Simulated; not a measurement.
# V3Pr, r2SCAN +U: a self-consistent calculation at fixed positions

Program: an electronic-structure code (development build), plane waves with its own PAW datasets. The cell is a known structure type with other elements put in, at an estimated volume. It was generated, and needn't be a real material.

## Input

Lengths are in Å, energies in eV and positions fractional. Keys for the starting density, mixing and convergence are left out.

```yaml
crystal:
  lattice:
    - [4.048526, 0.0, 0.0]
    - [0.0, 4.048526, 0.0]
    - [0.0, 0.0, 4.048526]
  atoms:
    - { symbol: V, position: [0.0, 0.5, 0.5] }
    - { symbol: V, position: [0.5, 0.0, 0.5] }
    - { symbol: V, position: [0.5, 0.5, 0.0] }
    - { symbol: Pr, position: [0.0, 0.0, 0.0] }
kpoints:
  mp_grid: { grid: [5, 5, 5], shift: [0.0, 0.0, 0.0] }
magnetization:
  spin_polarized: false
scf:
  occupations: { method: fermi_dirac, width: 0.0354 }
hamiltonian:
  pseudopotentials: { kind: paw }
  xc: r2scan
  hubbard:
    projectors: atomic
    sites:
      - { species: Pr, l: f, u: 5.66, j: 0.84 }
      - { species: V, l: d, u: 2.64, j: 0.51 }
basis:
  ecutwfc: 500
```

## Result

- Free energy: -15685.9483 eV per cell, -3921.4871 eV per atom (its zero depends on the PAW datasets)
- Energy extrapolated to zero smearing: -15685.9330 eV per cell
- Valence electrons: 52
- k-points at the start of the run: 63 (the crystal's symmetry wasn't imposed)
- Spin: not polarised

Electrons near each atom are the smooth valence density's integral over a sphere (radii in Å: V 1.40, Pr 1.40). The spheres may overlap, only waves up to 11 Å⁻¹ are summed, and the values aren't ionic charges.

| Atom | Electrons |
|---|---|
| V 1 | 12.24 |
| V 2 | 12.24 |
| V 3 | 12.24 |
| Pr 4 | 10.92 |

Eigenvalues of the Hubbard occupation matrices (for one spin):

- V 1 3d: 0.22 0.34 0.52 0.64 0.64
- V 2 3d: 0.22 0.34 0.52 0.64 0.64
- V 3 3d: 0.21 0.28 0.57 0.65 0.65
- Pr 4 4f: 0.01 0.01 0.03 0.03 0.04 0.05 0.94

Long-wave Fourier components of the smooth valence density, as its integral over the cell times exp(-iG·r), in electrons:

| h k l | d, Å | Re | Im |
|---|---|---|---|
| 0 0 1 | 4.048 | -2.07 | 0.00 |
| 0 1 0 | 4.048 | -2.07 | 0.00 |
| 1 0 0 | 4.048 | -2.07 | 0.00 |
| 0 1 1 | 2.863 | -2.83 | 0.00 |
| 0 1 -1 | 2.863 | -2.83 | 0.00 |
| 1 0 1 | 2.863 | -2.83 | 0.00 |
| 1 0 -1 | 2.863 | -2.83 | 0.00 |
| 1 1 0 | 2.863 | -2.86 | 0.00 |
| 1 -1 0 | 2.863 | -2.86 | 0.00 |
| 1 1 1 | 2.337 | 23.6 | 0.00 |
| 1 1 -1 | 2.337 | 23.6 | 0.00 |
| 1 -1 1 | 2.337 | 23.6 | 0.00 |
| 1 -1 -1 | 2.337 | 23.6 | 0.00 |
| 0 0 2 | 2.024 | 19.4 | 0.00 |

This state isn't known to be the ground state.
